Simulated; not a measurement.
# Mo2F2N2Cu, PBEsol: a self-consistent calculation at fixed positions

Program: an electronic-structure code (development build), plane waves with its own PAW datasets. The cell is a crystal's, with a point defect. It was generated, and needn't be a real material.

## Input

Lengths are in Å, energies in eV and positions fractional. Keys for the starting density, mixing and convergence are left out.

```yaml
crystal:
  lattice:
    - [3.210776, -0.071764, 0.012772]
    - [-0.071764, 3.070836, -0.016959]
    - [0.032333, -0.042935, 7.690406]
  atoms:
    - { symbol: Mo, position: [0.00226, 0.49396, 0.903208] }
    - { symbol: Mo, position: [0.510758, 0.009035, 0.08744] }
    - { symbol: F, position: [0.021169, 0.499319, 0.329884] }
    - { symbol: F, position: [0.490001, 0.984241, 0.677687] }
    - { symbol: "N", position: [0.995872, 0.499726, 0.620858] }
    - { symbol: "N", position: [0.500354, 0.994582, 0.374169] }
    - { symbol: Cu, position: [0.517117, 0.416194, 0.536001] }
kpoints:
  mp_grid: { grid: [6, 6, 3], shift: [0.5, 0.0, 0.0] }
magnetization:
  spin_polarized: false
scf:
  occupations: { method: fermi_dirac, width: 0.0434 }
  lower_state_search: "off"
hamiltonian:
  pseudopotentials: { kind: paw }
  xc: pbesol
basis:
  ecutwfc: 420
```

## Result

- Free energy: -18729.3507 eV per cell, -2675.6215 eV per atom (its zero depends on the PAW datasets)
- Energy extrapolated to zero smearing: -18729.3306 eV per cell
- Valence electrons: 71
- k-points at the start of the run: 54
- Spin: not polarised

Electrons near each atom are the smooth valence density's integral over a sphere (radii in Å: Mo 1.40, F 0.96, N 1.02, Cu 1.40). The spheres may overlap, only waves up to 11 Å⁻¹ are summed, and the values aren't ionic charges.

| Atom | Electrons |
|---|---|
| Mo 1 | 12.78 |
| Mo 2 | 12.72 |
| F 3 | 6.59 |
| F 4 | 6.79 |
| N 5 | 4.93 |
| N 6 | 4.59 |
| Cu 7 | 20.96 |

Long-wave Fourier components of the smooth valence density, as its integral over the cell times exp(-iG·r), in electrons:

| h k l | d, Å | Re | Im |
|---|---|---|---|
| 0 0 1 | 7.690 | -9.39 | 4.69 |
| 0 0 2 | 3.845 | 15.4 | -6.10 |
| 1 0 0 | 3.208 | -14.6 | 1.07 |
| 0 1 0 | 3.068 | -12.6 | -7.42 |
| 1 0 1 | 2.969 | 12.9 | -0.55 |
| 1 0 -1 | 2.953 | 13.7 | -0.86 |
| 0 1 -1 | 2.861 | 11.3 | 11.7 |
| 0 1 1 | 2.839 | 13.5 | 0.31 |
| 0 0 3 | 2.563 | 1.59 | 7.74 |
| 1 0 2 | 2.473 | -10.4 | 21.0 |
| 1 0 -2 | 2.454 | -13.1 | -17.0 |
| 0 1 -2 | 2.411 | -7.26 | 1.97 |
| 0 1 2 | 2.386 | -12.4 | -14.4 |
| 1 -1 0 | 2.270 | -14.7 | -6.19 |

This state isn't known to be the ground state.
